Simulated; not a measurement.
# WCa, PBE: a self-consistent calculation at fixed positions

Program: an electronic-structure code (development build), plane waves with its own PAW datasets. The cell is a known structure type with other elements put in, at an estimated volume. It was generated, and needn't be a real material.

## Input

Lengths are in Å, energies in eV and positions fractional. Keys for the starting density, mixing and convergence are left out.

```yaml
crystal:
  lattice:
    - [1.802045, 3.121229, 0.0]
    - [-1.802045, 3.121229, 0.0]
    - [0.0, 0.0, 3.518098]
  atoms:
    - { symbol: W, position: [0.0, 0.0, 0.0] }
    - { symbol: Ca, position: [0.66667, 0.66666, 0.5] }
kpoints:
  mp_grid: { grid: [6, 6, 5], shift: [0.0, 0.0, 0.0] }
magnetization:
  spin_polarized: false
scf:
  occupations: { method: fermi_dirac }
  lower_state_search: "off"
hamiltonian:
  pseudopotentials: { kind: paw }
  xc: pbe
basis:
  ecutwfc: 420
```

## Result

- Free energy: -12196.5187 eV per cell, -6098.2594 eV per atom (its zero depends on the PAW datasets)
- Energy extrapolated to zero smearing: -12196.4605 eV per cell
- Valence electrons: 24
- k-points at the start of the run: 21
- Spin: not polarised

Electrons near each atom are the smooth valence density's integral over a sphere (radii in Å: W 1.40, Ca 1.40). The spheres may overlap, only waves up to 11 Å⁻¹ are summed, and the values aren't ionic charges.

| Atom | Electrons |
|---|---|
| W 1 | 12.33 |
| Ca 2 | 9.16 |

Long-wave Fourier components of the smooth valence density, as its integral over the cell times exp(-iG·r), in electrons:

| h k l | d, Å | Re | Im |
|---|---|---|---|
| 0 0 1 | 3.518 | 2.17 | 0.00 |
| 0 1 0 | 3.121 | 4.68 | 5.07 |
| 1 0 0 | 3.121 | 4.68 | 5.07 |
| 1 1 0 | 3.121 | 4.68 | -5.07 |
| 0 1 1 | 2.335 | 7.35 | -3.82 |
| 0 1 -1 | 2.335 | 7.35 | -3.82 |
| 1 0 1 | 2.335 | 7.35 | -3.82 |
| 1 0 -1 | 2.335 | 7.35 | -3.82 |
| 1 1 1 | 2.335 | 7.35 | 3.82 |
| 1 1 -1 | 2.335 | 7.35 | 3.82 |
| 1 -1 0 | 1.802 | 6.22 | 0.00 |
| 1 2 0 | 1.802 | 6.22 | 0.00 |
| 2 1 0 | 1.802 | 6.22 | 0.00 |
| 0 0 2 | 1.759 | 5.75 | 0.00 |

This state isn't known to be the ground state.
